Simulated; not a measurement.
# Li4K4Se4, LDA: a self-consistent calculation at fixed positions

Program: an electronic-structure code (development build), plane waves with its own PAW datasets. The cell is a slab in vacuum. It was generated, and needn't be a real material.

## Input

Lengths are in Å, energies in eV and positions fractional. Keys for the starting density, mixing and convergence are left out.

```yaml
crystal:
  lattice:
    - [7.001939, 0.0, 0.0]
    - [0.029222, 4.59528, 0.0]
    - [0.0, 0.0, 24.0434999]
  atoms:
    - { symbol: Li, position: [0.02692, 0.814288, 0.45162495] }
    - { symbol: Li, position: [0.044586, 0.850343, 0.64316054] }
    - { symbol: Li, position: [0.999368, 0.260486, 0.35404508] }
    - { symbol: Li, position: [0.038236, 0.302441, 0.54619174] }
    - { symbol: K, position: [0.658952, 0.285983, 0.45312643] }
    - { symbol: K, position: [0.697252, 0.336825, 0.6464741] }
    - { symbol: K, position: [0.358243, 0.745832, 0.3535259] }
    - { symbol: K, position: [0.376714, 0.809763, 0.54731005] }
    - { symbol: Se, position: [0.227432, 0.295264, 0.44829577] }
    - { symbol: Se, position: [0.255883, 0.359271, 0.64477597] }
    - { symbol: Se, position: [0.819484, 0.75927, 0.35542895] }
    - { symbol: Se, position: [0.834917, 0.821955, 0.54651795] }
kpoints:
  mp_grid: { grid: [3, 4, 1], shift: [0.0, 0.5, 0.0] }
magnetization:
  spin_polarized: false
scf:
  occupations: { method: fermi_dirac }
  lower_state_search: "off"
hamiltonian:
  pseudopotentials: { kind: paw }
  xc: lda
efield:
  axis: 3
  dipole_correction: true
  amplitude: -0.053
basis:
  ecutwfc: 420
```

## Result

- Free energy: -28337.0464 eV per cell, -2361.4205 eV per atom (its zero depends on the PAW datasets)
- Energy extrapolated to zero smearing: -28337.0463 eV per cell
- Valence electrons: 112
- k-points at the start of the run: 6
- Spin: not polarised

Electrons near each atom are the smooth valence density's integral over a sphere (radii in Å: Li 1.40, K 1.40, Se 1.40). The spheres may overlap, only waves up to 11 Å⁻¹ are summed, and the values aren't ionic charges.

| Atom | Electrons |
|---|---|
| Li 1 | 2.68 |
| Li 2 | 2.51 |
| Li 3 | 2.58 |
| Li 4 | 2.63 |
| K 5 | 7.85 |
| K 6 | 7.82 |
| K 7 | 7.83 |
| K 8 | 7.85 |
| Se 9 | 15.04 |
| Se 10 | 14.95 |
| Se 11 | 14.97 |
| Se 12 | 15.02 |

Long-wave Fourier components of the smooth valence density, as the integral over the cell of the density times exp(-iG·r), in electrons:

| h k l | d, Å | Re | Im |
|---|---|---|---|
| 0 0 1 | 24.044 | -87.0 | -0.52 |
| 0 0 2 | 12.022 | 30.9 | 0.85 |
| 0 0 3 | 8.014 | 15.8 | -0.87 |
| 1 0 0 | 7.002 | 8.52 | -2.71 |
| 1 0 1 | 6.723 | 1.04 | -0.55 |
| 1 0 -1 | 6.723 | -15.0 | 4.84 |
| 1 0 2 | 6.050 | -2.95 | 1.67 |
| 1 0 -2 | 6.050 | 9.82 | -3.22 |
| 0 0 4 | 6.011 | -25.9 | 0.57 |
| 1 0 3 | 5.273 | -6.07 | 0.40 |
| 1 0 -3 | 5.273 | 5.93 | -1.79 |
| 0 0 5 | 4.809 | 4.82 | -0.04 |
| 0 1 0 | 4.595 | -7.11 | 2.44 |
| 1 0 4 | 4.561 | 19.5 | -3.78 |

This state isn't known to be the ground state.
